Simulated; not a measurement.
# Rh2Li2O4, PBEsol +U: a self-consistent calculation at fixed positions

Program: an electronic-structure code (development build), plane waves with its own PAW datasets. The cell is strained, with displaced atoms. It was generated, and needn't be a real material. It carries a charge of +1 e.

## Input

Lengths are in Å, energies in eV and positions fractional. Keys for the starting density, mixing and convergence are left out.

```yaml
crystal:
  lattice:
    - [4.681567, 2.63516, 0.064273]
    - [-1.551008, 2.618681, -0.009572]
    - [-1.497488, 0.886349, 4.769811]
  atoms:
    - { symbol: Rh, position: [0.984409, 0.881123, 0.003111] }
    - { symbol: Rh, position: [0.520114, 0.493208, 0.992136] }
    - { symbol: Li, position: [0.235658, 0.316902, 0.461369] }
    - { symbol: Li, position: [0.718803, 0.741598, 0.448318] }
    - { symbol: O, position: [0.09478, 0.595344, 0.771148] }
    - { symbol: O, position: [0.6776, 0.123249, 0.719374] }
    - { symbol: O, position: [0.378961, 0.916438, 0.235337] }
    - { symbol: O, position: [0.874667, 0.311827, 0.293453] }
kpoints:
  mp_grid: { grid: [4, 6, 4], shift: [0.0, 0.0, 0.5] }
magnetization:
  spin_polarized: true
scf:
  occupations: { method: gaussian, width: 0.0342 }
hamiltonian:
  pseudopotentials: { kind: paw }
  xc: pbesol
  hubbard:
    projectors: all-electron-ortho-atomic
    sites: [{ species: Rh, l: d, u_eff: 2.75 }]
    double_counting: amf
total_charge: 1
basis:
  ecutwfc: 420
```

## Result

- Free energy: -15336.5328 eV per cell, -1917.0666 eV per atom (its zero depends on the PAW datasets)
- Energy extrapolated to zero smearing: -15336.5328 eV per cell
- Valence electrons: 63
- k-points at the start of the run: 48
- Spin: collinear
- Total spin moment of the cell: about 1.0 μB

Electrons near each atom are the smooth valence density's integral over a sphere (radii in Å: Rh 1.40, Li 1.40, O 0.95). The spheres may overlap, only waves up to 11 Å⁻¹ are summed, and the values aren't ionic charges. The spin moments are the program's own, from other spheres that don't overlap.

| Atom | Electrons | Spin moment, μB |
|---|---|---|
| Rh 1 | 16.45 | 0.32 |
| Rh 2 | 15.93 | 0.14 |
| Li 3 | 3.08 | 0.00 |
| Li 4 | 3.85 | 0.00 |
| O 5 | 5.57 | 0.05 |
| O 6 | 5.50 | 0.15 |
| O 7 | 5.55 | 0.05 |
| O 8 | 5.54 | 0.11 |

Long-wave Fourier components of the smooth valence density, as the integral over the cell of the density times exp(-iG·r), in electrons:

| h k l | d, Å | Re | Im |
|---|---|---|---|
| 1 0 0 | 5.301 | 1.79 | 5.17 |
| 0 0 1 | 4.784 | 21.7 | -0.87 |
| 1 0 -1 | 3.875 | 1.42 | -1.08 |
| 1 0 1 | 3.298 | -1.51 | 1.54 |
| 0 1 0 | 2.905 | -1.96 | 4.31 |
| 0 1 1 | 2.895 | -2.98 | 5.38 |
| 2 0 0 | 2.651 | 14.2 | -0.37 |
| 1 -1 -1 | 2.619 | 14.7 | -8.10 |
| 1 1 0 | 2.577 | 12.1 | 6.11 |
| 1 -1 0 | 2.519 | 4.34 | -3.98 |
| 2 0 -1 | 2.495 | 7.20 | -0.24 |
| 1 1 1 | 2.469 | 2.89 | 6.75 |
| 0 0 2 | 2.392 | 6.11 | 3.15 |
| 1 0 -2 | 2.325 | -0.75 | -0.95 |

This state isn't known to be the ground state.
